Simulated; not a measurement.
# Ga4Ti2Er, PBE: a self-consistent calculation at fixed positions

Program: an electronic-structure code (development build), plane waves with its own PAW datasets. The cell is disordered. It was generated, and needn't be a real material.

## Input

Lengths are in Å, energies in eV and positions fractional. Keys for the starting density, mixing and convergence are left out.

```yaml
crystal:
  lattice:
    - [4.384414, -0.377723, -0.173555]
    - [0.377307, 5.186494, 0.334577]
    - [1.292588, 1.20897, 5.821306]
  atoms:
    - { symbol: Ga, position: [0.397055, 0.770087, 0.013505] }
    - { symbol: Ga, position: [0.766327, 0.075151, 0.788252] }
    - { symbol: Ga, position: [0.89481, 0.525526, 0.775821] }
    - { symbol: Ga, position: [0.981137, 0.353074, 0.438856] }
    - { symbol: Ti, position: [0.878908, 0.809594, 0.198199] }
    - { symbol: Ti, position: [0.432358, 0.757269, 0.590668] }
    - { symbol: Er, position: [0.517274, 0.261637, 0.192615] }
kpoints:
  mp_grid: { grid: [4, 4, 3], shift: [0.0, 0.5, 0.5] }
magnetization:
  spin_polarized: false
scf:
  occupations: { method: methfessel_paxton, width: 0.0619 }
  lower_state_search: "off"
hamiltonian:
  pseudopotentials: { kind: paw }
  xc: pbe
basis:
  ecutwfc: 420
```

## Result

- Free energy: -32214.5680 eV per cell, -4602.0811 eV per atom (its zero depends on the PAW datasets)
- Energy extrapolated to zero smearing: -32214.5692 eV per cell
- Valence electrons: 98
- k-points at the start of the run: 24
- Spin: not polarised

Electrons near each atom are the smooth valence density's integral over a sphere (radii in Å: Ga 1.40, Ti 1.40, Er 1.40). The spheres may overlap, only waves up to 11 Å⁻¹ are summed, and the values aren't ionic charges.

| Atom | Electrons |
|---|---|
| Ga 1 | 12.50 |
| Ga 2 | 12.46 |
| Ga 3 | 12.28 |
| Ga 4 | 12.36 |
| Ti 5 | 11.02 |
| Ti 6 | 10.83 |
| Er 7 | 20.25 |

Long-wave Fourier components of the smooth valence density, as its integral over the cell times exp(-iG·r), in electrons:

| h k l | d, Å | Re | Im |
|---|---|---|---|
| 0 0 1 | 5.768 | 6.91 | -4.89 |
| 0 1 0 | 5.001 | -3.80 | -0.69 |
| 0 1 1 | 4.446 | -4.35 | 5.89 |
| 1 0 0 | 4.341 | -7.58 | 16.6 |
| 1 0 1 | 3.787 | -20.0 | 12.8 |
| 1 -1 0 | 3.384 | -20.5 | 4.03 |
| 0 1 -1 | 3.343 | 18.4 | 6.53 |
| 1 1 1 | 3.228 | 24.3 | 14.1 |
| 1 0 -1 | 3.219 | -5.90 | -9.19 |
| 1 1 0 | 3.182 | -0.58 | 1.93 |
| 1 -1 -1 | 2.997 | 21.0 | 3.71 |
| 0 0 2 | 2.884 | -14.6 | -8.37 |
| 0 1 2 | 2.871 | 6.32 | 9.88 |
| 1 -1 1 | 2.846 | -15.7 | -23.2 |

This state isn't known to be the ground state.
